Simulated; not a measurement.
# Na4P2Sn2, LDA: a self-consistent calculation at fixed positions

Program: an electronic-structure code (development build), plane waves with its own PAW datasets. The cell is a known structure type with other elements put in, then strained and with its atoms displaced. It was generated, and needn't be a real material.

## Input

Lengths are in Å, energies in eV and positions fractional. Keys for the starting density, mixing and convergence are left out.

```yaml
crystal:
  lattice:
    - [5.022849, 0.015257, -0.055697]
    - [-2.498212, 4.162457, 0.000386]
    - [-0.112857, -0.064255, 9.501969]
  atoms:
    - { symbol: Na, position: [0.301019, 0.659434, 0.414322] }
    - { symbol: Na, position: [0.643226, 0.32316, 0.904303] }
    - { symbol: Na, position: [0.321687, 0.657137, 0.090571] }
    - { symbol: Na, position: [0.654856, 0.335137, 0.591485] }
    - { symbol: P, position: [0.984933, 0.985528, 0.254597] }
    - { symbol: P, position: [0.99619, 0.996969, 0.746918] }
    - { symbol: Sn, position: [0.311622, 0.647577, 0.744167] }
    - { symbol: Sn, position: [0.654287, 0.320698, 0.246191] }
kpoints:
  mp_grid: { grid: [4, 4, 2], shift: [0.0, 0.0, 0.0] }
magnetization:
  spin_polarized: false
scf:
  occupations: { method: gaussian, width: 0.1382 }
  lower_state_search: "off"
hamiltonian:
  pseudopotentials: { kind: paw }
  xc: lda
basis:
  ecutwfc: 420
```

## Result

- Free energy: -19077.7480 eV per cell, -2384.7185 eV per atom (its zero depends on the PAW datasets)
- Energy extrapolated to zero smearing: -19077.7328 eV per cell
- Valence electrons: 74
- k-points at the start of the run: 20
- Spin: not polarised

Electrons near each atom are the smooth valence density's integral over a sphere (radii in Å: Na 1.40, P 1.39, Sn 1.40). The spheres may overlap, only waves up to 11 Å⁻¹ are summed, and the values aren't ionic charges.

| Atom | Electrons |
|---|---|
| Na 1 | 8.30 |
| Na 2 | 8.29 |
| Na 3 | 8.29 |
| Na 4 | 8.30 |
| P 5 | 4.18 |
| P 6 | 4.20 |
| Sn 7 | 12.27 |
| Sn 8 | 12.25 |

Long-wave Fourier components of the smooth valence density, as its integral over the cell times exp(-iG·r), in electrons:

| h k l | d, Å | Re | Im |
|---|---|---|---|
| 0 0 1 | 9.499 | -0.65 | 0.49 |
| 0 0 2 | 4.750 | -15.8 | -1.32 |
| 1 0 0 | 4.313 | -18.1 | -2.49 |
| 1 -1 0 | 4.291 | -19.2 | -1.35 |
| 0 1 0 | 4.170 | -19.6 | -1.30 |
| 1 0 -1 | 3.967 | -5.24 | 0.62 |
| 1 -1 -1 | 3.929 | 4.33 | -0.82 |
| 1 -1 1 | 3.892 | -2.71 | 0.80 |
| 1 0 1 | 3.889 | 2.82 | 0.55 |
| 0 1 -1 | 3.837 | 3.53 | 0.55 |
| 0 1 1 | 3.800 | -2.61 | -2.10 |
| 1 0 -2 | 3.236 | -1.27 | -1.65 |
| 1 -1 -2 | 3.204 | -1.93 | 0.41 |
| 0 0 3 | 3.167 | -0.56 | -0.18 |

This state isn't known to be the ground state.
